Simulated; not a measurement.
# CaLi5Sn4, r2SCAN: a self-consistent calculation at fixed positions

Program: an electronic-structure code (development build), plane waves with its own PAW datasets. The cell is a known structure type with other elements put in, at an estimated volume. It was generated, and needn't be a real material.

## Input

Lengths are in Å, energies in eV and positions fractional. Keys for the starting density, mixing and convergence are left out.

```yaml
crystal:
  lattice:
    - [4.774323, 0.0, 0.0]
    - [-2.387162, 4.134686, 0.0]
    - [-2.387162, 1.378229, 10.717727]
  atoms:
    - { symbol: Ca, position: [0.499, 0.501, 0.497] }
    - { symbol: Li, position: [0.591, 0.409, 0.773] }
    - { symbol: Li, position: [0.939, 0.061, 0.817] }
    - { symbol: Sn, position: [0.7673, 0.2327, 0.3019] }
    - { symbol: Sn, position: [0.6785, 0.3215, 0.0355] }
    - { symbol: Li, position: [0.855, 0.145, 0.565] }
    - { symbol: Sn, position: [0.2213, 0.7787, 0.6639] }
    - { symbol: Li, position: [0.06, 0.94, 0.18] }
    - { symbol: Sn, position: [0.3137, 0.6863, 0.9411] }
    - { symbol: Li, position: [0.138, 0.862, 0.414] }
kpoints:
  mp_grid: { grid: [5, 5, 2], shift: [0.5, 0.5, 0.0] }
magnetization:
  spin_polarized: false
scf:
  occupations: { method: gaussian, width: 0.0233 }
  lower_state_search: "off"
hamiltonian:
  pseudopotentials: { kind: paw }
  xc: r2scan
basis:
  ecutwfc: 500
```

## Result

- Free energy: -27004.5841 eV per cell, -2700.4584 eV per atom (its zero depends on the PAW datasets)
- Energy extrapolated to zero smearing: -27004.5835 eV per cell
- Valence electrons: 81
- k-points at the start of the run: 18
- Spin: not polarised

Electrons near each atom are the smooth valence density's integral over a sphere (radii in Å: Ca 1.40, Li 1.40, Sn 1.40). The spheres may overlap, only waves up to 11 Å⁻¹ are summed, and the values aren't ionic charges.

| Atom | Electrons |
|---|---|
| Ca 1 | 8.48 |
| Li 2 | 2.67 |
| Li 3 | 2.54 |
| Sn 4 | 12.30 |
| Sn 5 | 12.30 |
| Li 6 | 2.79 |
| Sn 7 | 12.38 |
| Li 8 | 2.50 |
| Sn 9 | 12.28 |
| Li 10 | 2.83 |

Long-wave Fourier components of the smooth valence density, as its integral over the cell times exp(-iG·r), in electrons:

| h k l | d, Å | Re | Im |
|---|---|---|---|
| 0 0 1 | 10.718 | 2.53 | 2.92 |
| 0 0 2 | 5.359 | 9.41 | 0.95 |
| 0 1 0 | 4.101 | -7.48 | -1.05 |
| 1 0 0 | 4.101 | -7.48 | 1.05 |
| 1 -1 -1 | 4.101 | -7.48 | -1.05 |
| 0 1 1 | 4.004 | -22.7 | -3.92 |
| 1 0 -1 | 4.004 | -22.7 | 3.92 |
| 1 -1 0 | 4.004 | -22.7 | -3.92 |
| 0 1 -1 | 3.677 | 15.0 | -0.37 |
| 1 0 1 | 3.677 | 15.0 | 0.37 |
| 1 -1 -2 | 3.677 | 15.0 | -0.36 |
| 0 0 3 | 3.573 | 17.4 | 6.04 |
| 0 1 2 | 3.478 | -10.1 | 0.47 |
| 1 0 -2 | 3.478 | -10.1 | -0.47 |

This state isn't known to be the ground state.
